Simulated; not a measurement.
# Ti2O8Cl2Fe2, r2SCAN: a self-consistent calculation at fixed positions

Program: an electronic-structure code (development build), plane waves with its own PAW datasets. The cell is a known structure type with other elements put in, at an estimated volume. It was generated, and needn't be a real material.

## Input

Lengths are in Å, energies in eV and positions fractional. Keys for the starting density, mixing and convergence are left out.

```yaml
crystal:
  lattice:
    - [6.63552293, 0.0, 0.0]
    - [0.0, 6.63552293, 0.0]
    - [0.0, 0.0, 5.05111288]
  atoms:
    - { symbol: Ti, position: [0.75, 0.25, 0.0] }
    - { symbol: Ti, position: [0.25, 0.75, 0.0] }
    - { symbol: O, position: [0.25, 0.9608, 0.2067] }
    - { symbol: O, position: [0.5392, 0.25, 0.2067] }
    - { symbol: O, position: [0.25, 0.5392, 0.2067] }
    - { symbol: O, position: [0.9608, 0.25, 0.2067] }
    - { symbol: O, position: [0.75, 0.0392, 0.7933] }
    - { symbol: O, position: [0.0392, 0.75, 0.7933] }
    - { symbol: O, position: [0.75, 0.4608, 0.7933] }
    - { symbol: O, position: [0.4608, 0.75, 0.7933] }
    - { symbol: Cl, position: [0.25, 0.25, 0.7091] }
    - { symbol: Cl, position: [0.75, 0.75, 0.2909] }
    - { symbol: Fe, position: [0.25, 0.25, 0.2704] }
    - { symbol: Fe, position: [0.75, 0.75, 0.7296] }
kpoints:
  mp_grid: { grid: [3, 3, 4], shift: [0.5, 0.5, 0.5] }
magnetization:
  spin_polarized: false
scf:
  occupations: { method: fermi_dirac, width: 0.0943 }
  lower_state_search: "off"
hamiltonian:
  pseudopotentials: { kind: paw }
  xc: r2scan
basis:
  ecutwfc: 500
```

## Result

- Free energy: -20694.2035 eV per cell, -1478.1574 eV per atom (its zero depends on the PAW datasets)
- Energy extrapolated to zero smearing: -20693.9576 eV per cell
- Valence electrons: 118
- k-points at the start of the run: 6
- Spin: not polarised

Electrons near each atom are the smooth valence density's integral over a sphere (radii in Å: Ti 1.40, O 0.95, Cl 1.28, Fe 1.40). The spheres may overlap, only waves up to 11 Å⁻¹ are summed, and the values aren't ionic charges.

| Atom | Electrons |
|---|---|
| Ti 1 | 13.19 |
| Ti 2 | 13.19 |
| O 3 | 5.65 |
| O 4 | 5.65 |
| O 5 | 5.65 |
| O 6 | 5.65 |
| O 7 | 5.65 |
| O 8 | 5.65 |
| O 9 | 5.65 |
| O 10 | 5.65 |
| Cl 11 | 6.13 |
| Cl 12 | 6.13 |
| Fe 13 | 15.99 |
| Fe 14 | 15.99 |

Long-wave Fourier components of the smooth valence density, as its integral over the cell times exp(-iG·r), in electrons:

| h k l | d, Å | Re | Im |
|---|---|---|---|
| 0 0 1 | 5.051 | 24.3 | 0.00 |
| 1 1 0 | 4.692 | -8.14 | 0.00 |
| 1 -1 0 | 4.692 | 8.14 | 0.00 |
| 0 1 1 | 4.019 | -31.1 | 0.00 |
| 0 1 -1 | 4.019 | 31.1 | 0.00 |
| 1 0 1 | 4.019 | -31.1 | 0.00 |
| 1 0 -1 | 4.019 | 31.1 | 0.00 |
| 1 1 1 | 3.438 | 23.5 | 0.00 |
| 1 1 -1 | 3.438 | 23.5 | 0.00 |
| 1 -1 1 | 3.438 | -23.5 | 0.00 |
| 1 -1 -1 | 3.438 | -23.5 | 0.00 |
| 0 2 0 | 3.318 | -48.7 | 0.00 |
| 2 0 0 | 3.318 | -48.7 | 0.00 |
| 0 2 1 | 2.773 | -9.60 | 0.00 |

This state isn't known to be the ground state.
